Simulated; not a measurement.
# Ge4O2Te8, r2SCAN: a self-consistent calculation at fixed positions

Program: an electronic-structure code (development build), plane waves with its own PAW datasets. The cell is a known structure type with other elements put in, then strained and with its atoms displaced. It was generated, and needn't be a real material.

## Input

Lengths are in Å, energies in eV and positions fractional. Keys for the starting density, mixing and convergence are left out.

```yaml
crystal:
  lattice:
    - [3.277267, 5.491799, 0.107442]
    - [3.20777, -5.451492, -0.001902]
    - [-0.182175, -0.109466, -11.136955]
  atoms:
    - { symbol: Ge, position: [0.212798, 0.728943, 0.019709] }
    - { symbol: Ge, position: [0.7379, 0.22955, 0.000932] }
    - { symbol: Ge, position: [0.800101, 0.237278, 0.494041] }
    - { symbol: Ge, position: [0.208368, 0.741705, 0.505509] }
    - { symbol: O, position: [0.531082, 0.490847, 0.75418] }
    - { symbol: O, position: [0.526367, 0.528217, 0.231815] }
    - { symbol: Te, position: [0.604157, 0.795106, 0.988985] }
    - { symbol: Te, position: [0.332681, 0.216335, 0.006852] }
    - { symbol: Te, position: [0.816921, 0.612316, 0.513218] }
    - { symbol: Te, position: [0.185586, 0.316446, 0.485802] }
    - { symbol: Te, position: [0.544405, 0.002399, 0.683562] }
    - { symbol: Te, position: [0.999396, 0.521262, 0.818847] }
    - { symbol: Te, position: [0.522963, 0.964182, 0.30371] }
    - { symbol: Te, position: [0.029872, 0.493781, 0.178983] }
kpoints:
  mp_grid: { grid: [3, 3, 2], shift: [0.0, 0.0, 0.5] }
magnetization:
  spin_polarized: false
scf:
  occupations: { method: fermi_dirac, width: 0.0218 }
  lower_state_search: "off"
hamiltonian:
  pseudopotentials: { kind: paw }
  xc: r2scan
basis:
  ecutwfc: 500
```

## Result

- Free energy: -74292.6210 eV per cell, -5306.6158 eV per atom (its zero depends on the PAW datasets)
- Energy extrapolated to zero smearing: -74292.6098 eV per cell
- Valence electrons: 196
- k-points at the start of the run: 9
- Spin: not polarised

Electrons near each atom are the smooth valence density's integral over a sphere (radii in Å: Ge 1.40, O 0.95, Te 1.40). The spheres may overlap, only waves up to 11 Å⁻¹ are summed, and the values aren't ionic charges.

| Atom | Electrons |
|---|---|
| Ge 1 | 13.39 |
| Ge 2 | 13.05 |
| Ge 3 | 13.40 |
| Ge 4 | 13.13 |
| O 5 | 5.26 |
| O 6 | 5.26 |
| Te 7 | 14.22 |
| Te 8 | 14.03 |
| Te 9 | 14.38 |
| Te 10 | 14.28 |
| Te 11 | 13.98 |
| Te 12 | 14.00 |
| Te 13 | 13.93 |
| Te 14 | 14.20 |

Long-wave Fourier components of the smooth valence density, as its integral over the cell times exp(-iG·r), in electrons:

| h k l | d, Å | Re | Im |
|---|---|---|---|
| 0 0 1 | 11.131 | 2.55 | -1.79 |
| 1 0 0 | 5.607 | -8.37 | 1.70 |
| 0 0 2 | 5.566 | 53.5 | -4.98 |
| 0 1 0 | 5.548 | -20.2 | 0.90 |
| 1 -1 0 | 5.471 | -59.9 | 10.1 |
| 1 0 -1 | 5.086 | -5.07 | -5.77 |
| 0 1 -1 | 5.001 | 0.31 | 3.04 |
| 1 -1 -1 | 4.948 | -7.75 | 0.56 |
| 1 0 1 | 4.932 | -19.7 | -5.44 |
| 0 1 1 | 4.930 | -0.53 | 2.58 |
| 1 -1 1 | 4.872 | 7.46 | 1.66 |
| 1 0 -2 | 4.027 | 16.6 | -7.21 |
| 0 1 -2 | 3.965 | -0.79 | -7.60 |
| 1 -1 -2 | 3.940 | 3.81 | -6.77 |

This state isn't known to be the ground state.
